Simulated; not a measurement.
# Al, a composed functional: a self-consistent calculation at fixed positions

Program: an electronic-structure code (development build), plane waves with its own PAW datasets. The system is an isolated atom, molecule or cluster in a periodic box.

## Input

Lengths are in Å, energies in eV and positions fractional. Keys for the starting density, mixing and convergence are left out.

```yaml
crystal:
  lattice:
    - [11.716587, 0.0, 0.0]
    - [0.0, 10.152807, 0.0]
    - [0.0, 0.0, 9.718488]
  atoms:
    - { symbol: Al, position: [0.255134, 0.592022, 0.683171] }
kpoints:
  mp_grid: { grid: [1, 1, 1], shift: [0.0, 0.0, 0.0] }
magnetization:
  spin_polarized: false
scf:
  occupations: { method: gaussian, width: 0.0692 }
  lower_state_search: "off"
hamiltonian:
  pseudopotentials: { kind: paw }
  xc: { exchange: slater, correlation: lyp }
basis:
  ecutwfc: 420
```

## Result

- Free energy: -496.1263 eV per cell, -496.1263 eV per atom (its zero depends on the PAW datasets)
- Energy extrapolated to zero smearing: -496.0896 eV per cell
- Valence electrons: 3
- k-points at the start of the run: 1
- Spin: not polarised

Electrons near each atom are the smooth valence density's integral over a sphere (radii in Å: Al 1.40). The spheres may overlap, only waves up to 11 Å⁻¹ are summed, and the values aren't ionic charges.

| Atom | Electrons |
|---|---|
| Al 1 | 1.53 |

Long-wave Fourier components of the smooth valence density, as its integral over the cell times exp(-iG·r), in electrons:

| h k l | d, Å | Re | Im |
|---|---|---|---|
| 1 0 0 | 11.717 | -0.08 | -2.62 |
| 0 1 0 | 10.153 | -2.11 | 1.38 |
| 0 0 1 | 9.719 | -1.02 | 2.27 |
| 1 1 0 | 7.673 | 1.27 | 1.82 |
| 1 -1 0 | 7.673 | -1.15 | 1.90 |
| 1 0 1 | 7.480 | 2.03 | 0.83 |
| 1 0 -1 | 7.480 | -1.97 | 0.96 |
| 0 1 1 | 7.021 | -0.33 | -2.08 |
| 0 1 -1 | 7.021 | 1.77 | 1.14 |
| 1 1 1 | 6.022 | -1.83 | 0.35 |
| 1 1 -1 | 6.022 | 0.96 | -1.60 |
| 1 -1 1 | 6.022 | -1.06 | -1.53 |
| 1 -1 -1 | 6.022 | 1.85 | 0.23 |
| 2 0 0 | 5.858 | -1.79 | 0.12 |

This state isn't known to be the ground state.
